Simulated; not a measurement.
# BiCa2Tl, a composed functional: a self-consistent calculation at fixed positions

Program: an electronic-structure code (development build), plane waves with its own PAW datasets. The cell is a known structure type with other elements put in, at an estimated volume. It was generated, and needn't be a real material.

## Input

Lengths are in Å, energies in eV and positions fractional. Keys for the starting density, mixing and convergence are left out.

```yaml
crystal:
  lattice:
    - [1.220377, -4.214309, 0.0]
    - [1.220377, -1.930456, -3.746164]
    - [7.886752, 0.0, 0.0]
  atoms:
    - { symbol: Bi, position: [0.5, 0.5, 0.5] }
    - { symbol: Ca, position: [0.75, 0.75, 0.75] }
    - { symbol: Ca, position: [0.25, 0.25, 0.25] }
    - { symbol: Tl, position: [0.0, 0.0, 0.0] }
kpoints:
  mp_grid: { grid: [5, 5, 3], shift: [0.5, 0.5, 0.0] }
magnetization:
  spin_polarized: false
scf:
  occupations: { method: fermi_dirac }
  lower_state_search: "off"
hamiltonian:
  pseudopotentials: { kind: paw }
  xc: { exchange: { rpbe: 0.74, b88: 0.26 }, correlation: lda }
basis:
  ecutwfc: 420
```

## Result

- Free energy: -27766.5702 eV per cell, -6941.6425 eV per atom (its zero depends on the PAW datasets)
- Energy extrapolated to zero smearing: -27766.5037 eV per cell
- Valence electrons: 48
- k-points at the start of the run: 24
- Spin: not polarised

Electrons near each atom are the smooth valence density's integral over a sphere (radii in Å: Bi 1.40, Ca 1.40, Tl 1.40). The spheres may overlap, only waves up to 11 Å⁻¹ are summed, and the values aren't ionic charges.

| Atom | Electrons |
|---|---|
| Bi 1 | 13.08 |
| Ca 2 | 8.49 |
| Ca 3 | 8.49 |
| Tl 4 | 11.40 |

Long-wave Fourier components of the smooth valence density, as its integral over the cell times exp(-iG·r), in electrons:

| h k l | d, Å | Re | Im |
|---|---|---|---|
| 0 0 1 | 7.469 | -1.89 | 0.00 |
| 1 0 0 | 3.746 | -1.39 | 0.00 |
| 0 1 0 | 3.746 | -1.39 | 0.00 |
| 1 1 1 | 3.746 | -1.39 | 0.00 |
| 0 0 2 | 3.734 | 5.21 | 0.00 |
| 1 0 1 | 3.598 | 4.86 | 0.00 |
| 0 1 1 | 3.598 | 4.86 | 0.00 |
| 1 1 0 | 3.598 | 4.84 | 0.00 |
| 1 0 -1 | 3.144 | 27.2 | 0.00 |
| 0 1 -1 | 3.144 | 27.2 | 0.00 |
| 1 1 2 | 3.144 | 27.2 | 0.00 |
| 1 0 2 | 2.898 | -0.94 | 0.00 |
| 0 1 2 | 2.898 | -0.94 | 0.00 |
| 1 1 -1 | 2.898 | -0.96 | 0.00 |

This state isn't known to be the ground state.
